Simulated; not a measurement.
# SnPd2Sc, PBE: a self-consistent calculation at fixed positions

Program: an electronic-structure code (development build), plane waves with its own PAW datasets. The cell is strained, with displaced atoms. It was generated, and needn't be a real material.

## Input

Lengths are in Å, energies in eV and positions fractional. Keys for the starting density, mixing and convergence are left out.

```yaml
crystal:
  lattice:
    - [0.004802, 3.35208, 3.339932]
    - [3.352082, -0.006652, 3.351386]
    - [3.34374, 3.355192, 0.00169]
  atoms:
    - { symbol: Sn, position: [0.448823, 0.507277, 0.482759] }
    - { symbol: Pd, position: [0.192789, 0.179121, 0.263164], spin: 1, spin_axis: [1.0, 0.0, 0.0] }
    - { symbol: Pd, position: [0.816307, 0.747278, 0.684349], spin: 1, spin_axis: [1.0, 0.0, 0.0] }
    - { symbol: Sc, position: [0.960072, 0.099742, 0.881425] }
kpoints:
  mp_grid: { grid: [5, 5, 5], shift: [0.0, 0.0, 0.5] }
magnetization:
  noncollinear: true
  spin_orbit: false
  spin_spiral: { q: [0.0, 0.0, 0.0] }
scf:
  occupations: { method: fermi_dirac, width: 0.1043 }
hamiltonian:
  pseudopotentials: { kind: paw }
  xc: pbe
basis:
  ecutwfc: 420
```

## Result

- Free energy: -22107.9210 eV per cell, -5526.9802 eV per atom (its zero depends on the PAW datasets)
- Energy extrapolated to zero smearing: -22107.8879 eV per cell
- Valence electrons: 61
- k-points at the start of the run: 63
- Spin: spinor wavefunctions, with every site's spin moment under 0.01 μB

Electrons near each atom are the smooth valence density's integral over a sphere (radii in Å: Sn 1.40, Pd 1.40, Sc 1.40). The spheres may overlap, only waves up to 11 Å⁻¹ are summed, and the values aren't ionic charges.

| Atom | Electrons |
|---|---|
| Sn 1 | 12.42 |
| Pd 2 | 17.43 |
| Pd 3 | 17.46 |
| Sc 4 | 9.71 |

Long-wave Fourier components of the smooth valence density, as the integral over the cell of the density times exp(-iG·r), in electrons:

| h k l | d, Å | Re | Im |
|---|---|---|---|
| 0 1 0 | 3.877 | 1.99 | -2.70 |
| 1 1 1 | 3.867 | -11.0 | -4.38 |
| 0 0 1 | 3.865 | -10.9 | 3.00 |
| 1 0 0 | 3.860 | 8.46 | -1.50 |
| 1 0 1 | 3.357 | -13.0 | 6.18 |
| 0 1 1 | 3.345 | -7.58 | -8.41 |
| 1 1 0 | 3.345 | -5.42 | -4.32 |
| 0 1 -1 | 2.373 | 23.8 | -4.72 |
| 1 -1 0 | 2.371 | 26.8 | 1.45 |
| 1 2 1 | 2.370 | 23.7 | 9.67 |
| 1 1 2 | 2.368 | 23.7 | 16.8 |
| 2 1 1 | 2.366 | 21.8 | 11.5 |
| 1 0 -1 | 2.361 | 25.1 | -3.88 |
| 1 -1 1 | 2.026 | -5.97 | 1.88 |

This state isn't known to be the ground state.
